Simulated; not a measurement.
# Mg, a composed functional: a self-consistent calculation at fixed positions

Program: an electronic-structure code (development build), plane waves with its own PAW datasets. The system is an isolated atom, molecule or cluster in a periodic box.

## Input

Lengths are in Å, energies in eV and positions fractional. Keys for the starting density, mixing and convergence are left out.

```yaml
crystal:
  lattice:
    - [11.023689, 0.0, 0.0]
    - [0.0, 9.755435, 0.0]
    - [0.0, 0.0, 10.280549]
  atoms:
    - { symbol: Mg, position: [0.378593, 0.884742, 0.242954] }
kpoints:
  mp_grid: { grid: [1, 1, 1], shift: [0.0, 0.0, 0.0] }
magnetization:
  spin_polarized: false
scf:
  occupations: { method: fermi_dirac, width: 0.0141 }
  lower_state_search: "off"
hamiltonian:
  pseudopotentials: { kind: paw }
  xc: { exchange: { b88: 0.36, pbe: 0.64 }, correlation: pbe }
basis:
  ecutwfc: 420
```

## Result

- Free energy: -1923.1484 eV per cell, -1923.1484 eV per atom (its zero depends on the PAW datasets)
- Energy extrapolated to zero smearing: -1923.1484 eV per cell
- Valence electrons: 10
- k-points at the start of the run: 1
- Spin: not polarised

Electrons near each atom are the smooth valence density's integral over a sphere (radii in Å: Mg 1.40). The spheres may overlap, only waves up to 11 Å⁻¹ are summed, and the values aren't ionic charges.

| Atom | Electrons |
|---|---|
| Mg 1 | 8.71 |

Long-wave Fourier components of the smooth valence density, as its integral over the cell times exp(-iG·r), in electrons:

| h k l | d, Å | Re | Im |
|---|---|---|---|
| 1 0 0 | 11.024 | -6.94 | -6.63 |
| 0 0 1 | 10.280 | 0.42 | -9.53 |
| 0 1 0 | 9.755 | 7.11 | 6.29 |
| 1 0 1 | 7.518 | -6.64 | 6.36 |
| 1 0 -1 | 7.518 | 6.05 | -6.92 |
| 1 1 0 | 7.306 | -0.77 | -9.12 |
| 1 -1 0 | 7.306 | -9.14 | -0.35 |
| 0 1 1 | 7.077 | 6.33 | -6.55 |
| 0 1 -1 | 7.077 | -5.72 | 7.08 |
| 1 1 1 | 5.955 | -8.81 | 0.35 |
| 1 1 -1 | 5.955 | 8.75 | -1.13 |
| 1 -1 1 | 5.955 | -0.73 | 8.78 |
| 1 -1 -1 | 5.955 | -0.05 | -8.82 |
| 2 0 0 | 5.512 | 0.39 | 8.66 |

This state isn't known to be the ground state.
